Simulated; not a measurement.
# Au4I4, PBEsol: a self-consistent calculation at fixed positions

Program: an electronic-structure code (development build), plane waves with its own PAW datasets. The cell is strained, with displaced atoms. It was generated, and needn't be a real material.

## Input

Lengths are in Å, energies in eV and positions fractional. Keys for the starting density, mixing and convergence are left out.

```yaml
crystal:
  lattice:
    - [4.362353, 0.004771, -0.004997]
    - [0.004771, 4.317684, -0.131804]
    - [-0.015772, -0.416016, 13.236663]
  atoms:
    - { symbol: Au, position: [0.025802, 0.007131, 0.001298] }
    - { symbol: Au, position: [0.514043, 0.004788, 0.500638] }
    - { symbol: Au, position: [0.520665, 0.502993, 0.996266] }
    - { symbol: Au, position: [0.035751, 0.503669, 0.509675] }
    - { symbol: I, position: [0.210689, 0.2954, 0.149797] }
    - { symbol: I, position: [0.283695, 0.233944, 0.640165] }
    - { symbol: I, position: [0.729317, 0.758547, 0.336679] }
    - { symbol: I, position: [0.79018, 0.758311, 0.858737] }
kpoints:
  mp_grid: { grid: [4, 4, 2], shift: [0.5, 0.0, 0.0] }
magnetization:
  spin_polarized: false
scf:
  occupations: { method: fermi_dirac }
  lower_state_search: "off"
hamiltonian:
  pseudopotentials: { kind: paw }
  xc: pbesol
basis:
  ecutwfc: 420
```

## Result

- Free energy: -81755.4980 eV per cell, -10219.4373 eV per atom (its zero depends on the PAW datasets)
- Energy extrapolated to zero smearing: -81755.4980 eV per cell
- Valence electrons: 144
- k-points at the start of the run: 16
- Spin: not polarised

Electrons near each atom are the smooth valence density's integral over a sphere (radii in Å: Au 1.40, I 1.40). The spheres may overlap, only waves up to 11 Å⁻¹ are summed, and the values aren't ionic charges.

| Atom | Electrons |
|---|---|
| Au 1 | 18.16 |
| Au 2 | 18.13 |
| Au 3 | 17.88 |
| Au 4 | 17.87 |
| I 5 | 15.23 |
| I 6 | 15.46 |
| I 7 | 15.10 |
| I 8 | 15.34 |

Long-wave Fourier components of the smooth valence density, as its integral over the cell times exp(-iG·r), in electrons:

| h k l | d, Å | Re | Im |
|---|---|---|---|
| 0 0 1 | 13.218 | 1.11 | -0.47 |
| 0 0 2 | 6.609 | 50.6 | -2.67 |
| 0 0 3 | 4.406 | 0.75 | 11.0 |
| 1 0 0 | 4.362 | 1.60 | -2.30 |
| 0 1 0 | 4.311 | -0.99 | 0.06 |
| 0 1 -1 | 4.176 | -3.74 | -0.44 |
| 1 0 -1 | 4.145 | 5.60 | 3.70 |
| 1 0 1 | 4.140 | 7.55 | 3.03 |
| 0 1 1 | 4.026 | -1.97 | 4.40 |
| 0 1 -2 | 3.718 | 44.7 | -6.48 |
| 1 0 -2 | 3.644 | 43.0 | -3.12 |
| 1 0 2 | 3.637 | -44.4 | -5.43 |
| 0 1 2 | 3.513 | -42.2 | 1.17 |
| 0 0 4 | 3.304 | 14.8 | -5.45 |

This state isn't known to be the ground state.
